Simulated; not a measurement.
# O6Cr2Hg2, PBE: a self-consistent calculation at fixed positions

Program: an electronic-structure code (development build), plane waves with its own PAW datasets. The cell is a known structure type with other elements put in, then strained and with its atoms displaced. It was generated, and needn't be a real material.

## Input

Lengths are in Å, energies in eV and positions fractional. Keys for the starting density, mixing and convergence are left out.

```yaml
crystal:
  lattice:
    - [2.867648, 4.990309, 0.010021]
    - [-2.852859, 4.981771, -0.001061]
    - [0.009502, 0.004436, 4.917114]
  atoms:
    - { symbol: O, position: [0.151915, 0.695502, 0.275974] }
    - { symbol: O, position: [0.321284, 0.842485, 0.766522] }
    - { symbol: O, position: [0.167533, 0.161437, 0.263806] }
    - { symbol: O, position: [0.834111, 0.308796, 0.766312] }
    - { symbol: O, position: [0.681889, 0.164959, 0.261748] }
    - { symbol: O, position: [0.855655, 0.8233, 0.780151] }
    - { symbol: Cr, position: [0.98584, 0.998225, 0.997326] }
    - { symbol: Cr, position: [0.981068, 0.005727, 0.488386] }
    - { symbol: Hg, position: [0.331187, 0.325972, 0.755597] }
    - { symbol: Hg, position: [0.669691, 0.673022, 0.247424] }
kpoints:
  mp_grid: { grid: [4, 4, 4], shift: [0.5, 0.5, 0.0] }
magnetization:
  spin_polarized: false
scf:
  occupations: { method: fermi_dirac }
  lower_state_search: "off"
hamiltonian:
  pseudopotentials: { kind: paw }
  xc: pbe
basis:
  ecutwfc: 420
```

## Result

- Free energy: -37779.7222 eV per cell, -3777.9722 eV per atom (its zero depends on the PAW datasets)
- Energy extrapolated to zero smearing: -37779.5676 eV per cell
- Valence electrons: 104
- k-points at the start of the run: 32
- Spin: not polarised

Electrons near each atom are the smooth valence density's integral over a sphere (radii in Å: O 0.95, Cr 1.40, Hg 1.40). The spheres may overlap, only waves up to 11 Å⁻¹ are summed, and the values aren't ionic charges.

| Atom | Electrons |
|---|---|
| O 1 | 5.54 |
| O 2 | 5.45 |
| O 3 | 5.44 |
| O 4 | 5.52 |
| O 5 | 5.55 |
| O 6 | 5.52 |
| Cr 7 | 14.29 |
| Cr 8 | 14.27 |
| Hg 9 | 18.23 |
| Hg 10 | 18.23 |

Long-wave Fourier components of the smooth valence density, as its integral over the cell times exp(-iG·r), in electrons:

| h k l | d, Å | Re | Im |
|---|---|---|---|
| 1 1 0 | 4.986 | 12.5 | 2.18 |
| 1 0 0 | 4.968 | 14.4 | 2.27 |
| 0 1 0 | 4.956 | 15.2 | -0.16 |
| 0 0 1 | 4.917 | 1.26 | -0.69 |
| 1 1 1 | 3.504 | -16.7 | -0.51 |
| 1 0 1 | 3.502 | 17.0 | 0.33 |
| 1 1 -1 | 3.498 | 15.3 | 0.17 |
| 0 1 -1 | 3.495 | -17.0 | 1.81 |
| 1 0 -1 | 3.487 | -17.3 | 1.38 |
| 0 1 1 | 3.486 | 17.2 | 0.06 |
| 2 1 0 | 2.878 | 33.2 | 5.29 |
| 1 2 0 | 2.870 | 33.6 | 0.68 |
| 1 -1 0 | 2.860 | 33.4 | 0.31 |
| 2 2 0 | 2.493 | -2.06 | 3.29 |

This state isn't known to be the ground state.
